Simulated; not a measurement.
# Ir4Si4Se2, a composed functional: a self-consistent calculation at fixed positions

Program: an electronic-structure code (development build), plane waves with its own PAW datasets. The cell is a slab in vacuum. It was generated, and needn't be a real material.

## Input

Lengths are in Å, energies in eV and positions fractional. Keys for the starting density, mixing and convergence are left out.

```yaml
crystal:
  lattice:
    - [3.892272, 0.0, 0.0]
    - [-0.083805, -4.055523, 0.0]
    - [0.0, 0.0, 25.52434793]
  atoms:
    - { symbol: Ir, position: [0.634882, 0.156539, 0.33301536] }
    - { symbol: Ir, position: [0.282518, 0.71425, 0.52444374] }
    - { symbol: Ir, position: [0.178709, 0.68505, 0.34027255] }
    - { symbol: Ir, position: [0.750668, 0.232471, 0.52021444] }
    - { symbol: Si, position: [0.2184, 0.190066, 0.47571274] }
    - { symbol: Si, position: [0.814177, 0.745719, 0.66698464] }
    - { symbol: Si, position: [0.201508, 0.156457, 0.38880945] }
    - { symbol: Si, position: [0.724232, 0.718046, 0.56921223] }
    - { symbol: Se, position: [0.687195, 0.694222, 0.44072311] }
    - { symbol: Se, position: [0.304932, 0.231344, 0.62014767] }
kpoints:
  mp_grid: { grid: [5, 5, 1], shift: [0.5, 0.0, 0.0] }
magnetization:
  spin_polarized: false
scf:
  occupations: { method: fermi_dirac, width: 0.0178 }
  lower_state_search: "off"
hamiltonian:
  pseudopotentials: { kind: paw }
  xc:
    exchange: { pbe: { weight: 1.0, kappa: 1.071, mu: 0.1002 } }
    correlation: pbe
efield:
  axis: 3
  dipole_correction: true
basis:
  ecutwfc: 420
```

## Result

- Free energy: -60255.3296 eV per cell, -6025.5330 eV per atom (its zero depends on the PAW datasets)
- Energy extrapolated to zero smearing: -60255.3264 eV per cell
- Valence electrons: 116
- k-points at the start of the run: 13
- Spin: not polarised

Electrons near each atom are the smooth valence density's integral over a sphere (radii in Å: Ir 1.40, Si 1.40, Se 1.40). The spheres may overlap, only waves up to 11 Å⁻¹ are summed, and the values aren't ionic charges.

| Atom | Electrons |
|---|---|
| Ir 1 | 15.92 |
| Ir 2 | 16.59 |
| Ir 3 | 15.93 |
| Ir 4 | 16.51 |
| Si 5 | 4.51 |
| Si 6 | 2.73 |
| Si 7 | 4.21 |
| Si 8 | 4.48 |
| Se 9 | 14.88 |
| Se 10 | 14.74 |

Long-wave Fourier components of the smooth valence density, as its integral over the cell times exp(-iG·r), in electrons:

| h k l | d, Å | Re | Im |
|---|---|---|---|
| 0 0 1 | 25.524 | -89.6 | -17.1 |
| 0 0 2 | 12.762 | 33.5 | 13.8 |
| 0 0 3 | 8.508 | 6.84 | 7.79 |
| 0 0 4 | 6.381 | -7.31 | -25.3 |
| 0 0 5 | 5.105 | -16.6 | 21.1 |
| 0 0 6 | 4.254 | 32.3 | -0.76 |
| 0 1 0 | 4.056 | -0.91 | 0.48 |
| 0 1 1 | 4.005 | 11.9 | -2.68 |
| 0 1 -1 | 4.005 | -7.20 | -1.71 |
| 1 0 0 | 3.891 | -12.9 | -2.02 |
| 0 1 2 | 3.865 | -21.2 | 5.26 |
| 0 1 -2 | 3.865 | 11.1 | 6.97 |
| 1 0 1 | 3.847 | 17.8 | 0.70 |
| 1 0 -1 | 3.847 | 2.68 | -1.51 |

This state isn't known to be the ground state.
